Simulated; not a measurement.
# Ta2Sn6H2Si2Ga2Ca2, PBE: a self-consistent calculation at fixed positions

Program: an electronic-structure code (development build), plane waves with its own PAW datasets. The cell is a stack of two films. It was generated, and needn't be a real material.

## Input

Lengths are in Å, energies in eV and positions fractional. Keys for the starting density, mixing and convergence are left out.

```yaml
crystal:
  lattice:
    - [4.085735, 0.013548, 0.040217]
    - [0.014647, 4.442916, -0.011024]
    - [0.170022, -0.043109, 17.236657]
  atoms:
    - { symbol: Ta, position: [0.888542, 0.990935, 0.201377] }
    - { symbol: Ta, position: [0.350101, 0.480341, 0.450947] }
    - { symbol: Sn, position: [0.368799, 0.000324, 0.073286] }
    - { symbol: Sn, position: [0.851447, 0.492332, 0.32155] }
    - { symbol: Sn, position: [0.871086, 0.480158, 0.071959] }
    - { symbol: Sn, position: [0.380306, 0.944362, 0.317126] }
    - { symbol: Sn, position: [0.373141, 0.486377, 0.198856] }
    - { symbol: Sn, position: [0.901759, 0.986545, 0.4616] }
    - { symbol: H, position: [0.977969, 0.224962, 0.658576] }
    - { symbol: H, position: [0.514838, 0.188133, 0.867482] }
    - { symbol: Si, position: [0.483876, 0.671466, 0.721126] }
    - { symbol: Si, position: [0.004248, 0.71096, 0.933669] }
    - { symbol: Ga, position: [0.002327, 0.808837, 0.656563] }
    - { symbol: Ga, position: [0.50256, 0.806954, 0.871636] }
    - { symbol: Ca, position: [0.48007, 0.261784, 0.580453] }
    - { symbol: Ca, position: [0.018131, 0.273372, 0.789974] }
kpoints:
  mp_grid: { grid: [5, 4, 1], shift: [0.5, 0.5, 0.0] }
magnetization:
  spin_polarized: false
scf:
  occupations: { method: fermi_dirac }
  lower_state_search: "off"
hamiltonian:
  pseudopotentials: { kind: paw }
  xc: pbe
basis:
  ecutwfc: 420
```

## Result

- Free energy: -68507.8870 eV per cell, -4281.7429 eV per atom (its zero depends on the PAW datasets)
- Energy extrapolated to zero smearing: -68507.7457 eV per cell
- Valence electrons: 166
- k-points at the start of the run: 10
- Spin: not polarised

Electrons near each atom are the smooth valence density's integral over a sphere (radii in Å: Ta 1.40, Sn 1.40, H 0.66, Si 1.40, Ga 1.40, Ca 1.40). The spheres may overlap, only waves up to 11 Å⁻¹ are summed, and the values aren't ionic charges.

| Atom | Electrons |
|---|---|
| Ta 1 | 11.21 |
| Ta 2 | 11.15 |
| Sn 3 | 12.34 |
| Sn 4 | 12.48 |
| Sn 5 | 12.37 |
| Sn 6 | 12.50 |
| Sn 7 | 12.50 |
| Sn 8 | 12.36 |
| H 9 | 0.64 |
| H 10 | 0.65 |
| Si 11 | 3.36 |
| Si 12 | 3.29 |
| Ga 13 | 12.17 |
| Ga 14 | 12.32 |
| Ca 15 | 8.72 |
| Ca 16 | 8.48 |

Long-wave Fourier components of the smooth valence density, as its integral over the cell times exp(-iG·r), in electrons:

| h k l | d, Å | Re | Im |
|---|---|---|---|
| 0 0 1 | 17.234 | -5.61 | -28.2 |
| 0 0 2 | 8.617 | -9.55 | -3.35 |
| 0 0 3 | 5.745 | -6.59 | -7.00 |
| 0 1 0 | 4.443 | 4.40 | 9.28 |
| 0 0 4 | 4.309 | -11.0 | -6.63 |
| 0 1 -1 | 4.307 | 3.88 | -0.35 |
| 0 1 1 | 4.297 | -5.83 | 10.5 |
| 1 0 0 | 4.085 | 1.37 | -3.47 |
| 1 0 1 | 3.993 | -6.90 | 4.94 |
| 1 0 -1 | 3.957 | -6.84 | -4.04 |
| 0 1 -2 | 3.957 | 9.45 | -4.40 |
| 0 1 2 | 3.941 | -4.99 | -4.33 |
| 1 0 2 | 3.720 | -7.30 | -9.10 |
| 1 0 -2 | 3.663 | -3.72 | 10.4 |

This state isn't known to be the ground state.
